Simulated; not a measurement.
# HfGe6Fe6, PBE: a self-consistent calculation at fixed positions

Program: an electronic-structure code (development build), plane waves with its own PAW datasets. The cell is a crystal's, with a point defect. It was generated, and needn't be a real material.

## Input

Lengths are in Å, energies in eV and positions fractional. Keys for the starting density, mixing and convergence are left out.

```yaml
crystal:
  lattice:
    - [2.52225, 4.151464, 0.0558]
    - [-2.522603, 4.151667, 0.085881]
    - [-0.048203, 0.131082, 8.327069]
  atoms:
    - { symbol: Hf, position: [0.022916, 0.001117, 0.99535] }
    - { symbol: Ge, position: [0.292792, 0.332421, 0.503006] }
    - { symbol: Ge, position: [0.673548, 0.638266, 0.496045] }
    - { symbol: Fe, position: [0.314196, 0.333094, 0.013154] }
    - { symbol: Ge, position: [0.669821, 0.655396, 0.019499] }
    - { symbol: Ge, position: [0.030911, 0.933209, 0.316826] }
    - { symbol: Ge, position: [0.979911, 0.979036, 0.642812] }
    - { symbol: Fe, position: [0.415314, 0.601959, 0.24865] }
    - { symbol: Ge, position: [0.454808, 0.039396, 0.274424] }
    - { symbol: Fe, position: [0.032751, 0.423565, 0.264088] }
    - { symbol: Fe, position: [0.981405, 0.507948, 0.749424] }
    - { symbol: Fe, position: [0.496354, 0.084435, 0.765735] }
    - { symbol: Fe, position: [0.556577, 0.539322, 0.749799] }
kpoints:
  mp_grid: { grid: [4, 4, 2], shift: [0.5, 0.0, 0.5] }
magnetization:
  spin_polarized: false
scf:
  occupations: { method: fermi_dirac }
  lower_state_search: "off"
hamiltonian:
  pseudopotentials: { kind: paw }
  xc: pbe
basis:
  ecutwfc: 420
```

## Result

- Free energy: -68369.1983 eV per cell, -5259.1691 eV per atom (its zero depends on the PAW datasets)
- Energy extrapolated to zero smearing: -68368.9468 eV per cell
- Valence electrons: 206
- k-points at the start of the run: 16
- Spin: not polarised

Electrons near each atom are the smooth valence density's integral over a sphere (radii in Å: Hf 1.40, Ge 1.40, Fe 1.40). The spheres may overlap, only waves up to 11 Å⁻¹ are summed, and the values aren't ionic charges.

| Atom | Electrons |
|---|---|
| Hf 1 | 23.98 |
| Ge 2 | 13.37 |
| Ge 3 | 13.30 |
| Fe 4 | 15.97 |
| Ge 5 | 13.30 |
| Ge 6 | 14.08 |
| Ge 7 | 13.14 |
| Fe 8 | 16.92 |
| Ge 9 | 14.03 |
| Fe 10 | 16.69 |
| Fe 11 | 16.45 |
| Fe 12 | 16.06 |
| Fe 13 | 16.40 |

Long-wave Fourier components of the smooth valence density, as its integral over the cell times exp(-iG·r), in electrons:

| h k l | d, Å | Re | Im |
|---|---|---|---|
| 0 0 1 | 8.323 | 10.9 | -1.81 |
| 1 0 0 | 4.311 | 2.10 | -14.0 |
| 0 1 0 | 4.310 | -10.0 | -1.24 |
| 0 0 2 | 4.162 | -19.8 | 1.85 |
| 1 1 0 | 4.150 | -7.80 | -7.05 |
| 0 1 1 | 3.871 | 14.9 | -5.26 |
| 1 0 1 | 3.839 | -15.1 | -6.68 |
| 1 0 -1 | 3.817 | 25.6 | -0.91 |
| 0 1 -1 | 3.786 | 4.10 | -1.83 |
| 1 1 1 | 3.764 | 5.59 | -4.60 |
| 1 1 -1 | 3.666 | 13.4 | 1.19 |
| 0 1 2 | 3.035 | 11.6 | 0.42 |
| 1 0 2 | 3.005 | 14.5 | -1.19 |
| 1 1 2 | 2.988 | 8.25 | -5.32 |

This state isn't known to be the ground state.
